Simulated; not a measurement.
# In3Ni2, LDA: a self-consistent calculation at fixed positions

Program: an electronic-structure code (development build), plane waves with its own PAW datasets. The cell is strained, with displaced atoms. It was generated, and needn't be a real material.

## Input

Lengths are in Å, energies in eV and positions fractional. Keys for the starting density, mixing and convergence are left out.

```yaml
crystal:
  lattice:
    - [2.215976, 3.758661, 0.021794]
    - [-2.250477, 3.77858, -0.005054]
    - [0.032405, 0.011666, 5.106449]
  atoms:
    - { symbol: In, position: [0.011006, 0.005838, 0.996385] }
    - { symbol: In, position: [0.333936, 0.329062, 0.643605] }
    - { symbol: In, position: [0.657849, 0.661604, 0.346152] }
    - { symbol: Ni, position: [0.342945, 0.327922, 0.136212], spin: 2, spin_axis: [0.52913, -0.03322, 0.84789] }
    - { symbol: Ni, position: [0.657832, 0.679921, 0.849513], spin: 2, spin_axis: [0.10932, -0.64497, 0.75635] }
kpoints:
  mp_grid: { grid: [5, 5, 4], shift: [0.5, 0.0, 0.5] }
magnetization:
  noncollinear: true
  spin_orbit: false
scf:
  occupations: { method: fermi_dirac }
hamiltonian:
  pseudopotentials: { kind: paw }
  xc: lda
basis:
  ecutwfc: 420
```

## Result

- Free energy: -27919.2850 eV per cell, -5583.8570 eV per atom (its zero depends on the PAW datasets)
- Energy extrapolated to zero smearing: -27919.2507 eV per cell
- Valence electrons: 75
- k-points at the start of the run: 50
- Spin: spinor wavefunctions, with every site's spin moment under 0.01 μB

Electrons near each atom are the smooth valence density's integral over a sphere (radii in Å: In 1.40, Ni 1.38). The spheres may overlap, only waves up to 11 Å⁻¹ are summed, and the values aren't ionic charges.

| Atom | Electrons |
|---|---|
| In 1 | 11.69 |
| In 2 | 11.67 |
| In 3 | 11.67 |
| Ni 4 | 17.78 |
| Ni 5 | 17.77 |

Long-wave Fourier components of the smooth valence density, as the integral over the cell of the density times exp(-iG·r), in electrons:

| h k l | d, Å | Re | Im |
|---|---|---|---|
| 0 0 1 | 5.106 | 18.2 | 0.74 |
| 0 1 0 | 3.858 | -13.6 | -0.27 |
| 1 0 0 | 3.827 | -17.1 | -0.83 |
| 1 1 0 | 3.768 | -14.6 | -1.00 |
| 0 1 -1 | 3.090 | 13.3 | -1.26 |
| 1 0 1 | 3.082 | -4.43 | -0.64 |
| 0 1 1 | 3.066 | -4.05 | 0.29 |
| 1 0 -1 | 3.043 | 10.6 | -1.08 |
| 1 1 1 | 3.039 | 11.2 | -1.03 |
| 1 1 -1 | 3.026 | -4.46 | 1.32 |
| 0 0 2 | 2.553 | -2.97 | -0.46 |
| 1 -1 0 | 2.233 | 39.1 | 0.29 |
| 1 2 0 | 2.198 | 38.5 | -1.01 |
| 2 1 0 | 2.181 | 38.2 | -0.71 |

This state isn't known to be the ground state.
